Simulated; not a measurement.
# Mn2Ga2, BLYP: a self-consistent calculation at fixed positions

Program: an electronic-structure code (development build), plane waves with its own PAW datasets. The cell is a known structure type with other elements put in, at an estimated volume. It was generated, and needn't be a real material.

## Input

Lengths are in Å, energies in eV and positions fractional. Keys for the starting density, mixing and convergence are left out.

```yaml
crystal:
  lattice:
    - [1.824183, 3.159574, 0.0]
    - [-1.824183, 3.159574, 0.0]
    - [0.0, 0.0, 5.596457]
  atoms:
    - { symbol: Mn, position: [0.0, 0.0, 0.0] }
    - { symbol: Mn, position: [0.0, 0.0, 0.5] }
    - { symbol: Ga, position: [0.33333, 0.33334, 0.25] }
    - { symbol: Ga, position: [0.66666, 0.66667, 0.75] }
kpoints:
  mp_grid: { grid: [6, 6, 3], shift: [0.0, 0.0, 0.5] }
magnetization:
  spin_polarized: false
scf:
  occupations: { method: fermi_dirac, width: 0.0112 }
  lower_state_search: "off"
hamiltonian:
  pseudopotentials: { kind: paw }
  xc: blyp
basis:
  ecutwfc: 420
```

## Result

- Free energy: -15395.6372 eV per cell, -3848.9093 eV per atom (its zero depends on the PAW datasets)
- Energy extrapolated to zero smearing: -15395.6363 eV per cell
- Valence electrons: 56
- k-points at the start of the run: 14
- Spin: not polarised

Electrons near each atom are the smooth valence density's integral over a sphere (radii in Å: Mn 1.40, Ga 1.40). The spheres may overlap, only waves up to 11 Å⁻¹ are summed, and the values aren't ionic charges.

| Atom | Electrons |
|---|---|
| Mn 1 | 14.55 |
| Mn 2 | 14.55 |
| Ga 3 | 12.23 |
| Ga 4 | 12.23 |

Long-wave Fourier components of the smooth valence density, as its integral over the cell times exp(-iG·r), in electrons:

| h k l | d, Å | Re | Im |
|---|---|---|---|
| 1 1 0 | 3.160 | 12.2 | 0.00 |
| 0 1 0 | 3.160 | 12.2 | 0.00 |
| 1 0 0 | 3.160 | 12.2 | 0.00 |
| 0 0 2 | 2.798 | 2.25 | 0.00 |
| 1 1 1 | 2.751 | 15.0 | 0.00 |
| 1 1 -1 | 2.751 | -15.0 | 0.00 |
| 0 1 1 | 2.751 | -15.0 | 0.00 |
| 0 1 -1 | 2.751 | 15.0 | 0.00 |
| 1 0 1 | 2.751 | -15.0 | 0.00 |
| 1 0 -1 | 2.751 | 15.0 | 0.00 |
| 0 1 2 | 2.095 | 22.8 | 0.00 |
| 0 1 -2 | 2.095 | 22.8 | 0.00 |
| 1 0 2 | 2.095 | 22.8 | 0.00 |
| 1 0 -2 | 2.095 | 22.8 | 0.00 |

This state isn't known to be the ground state.
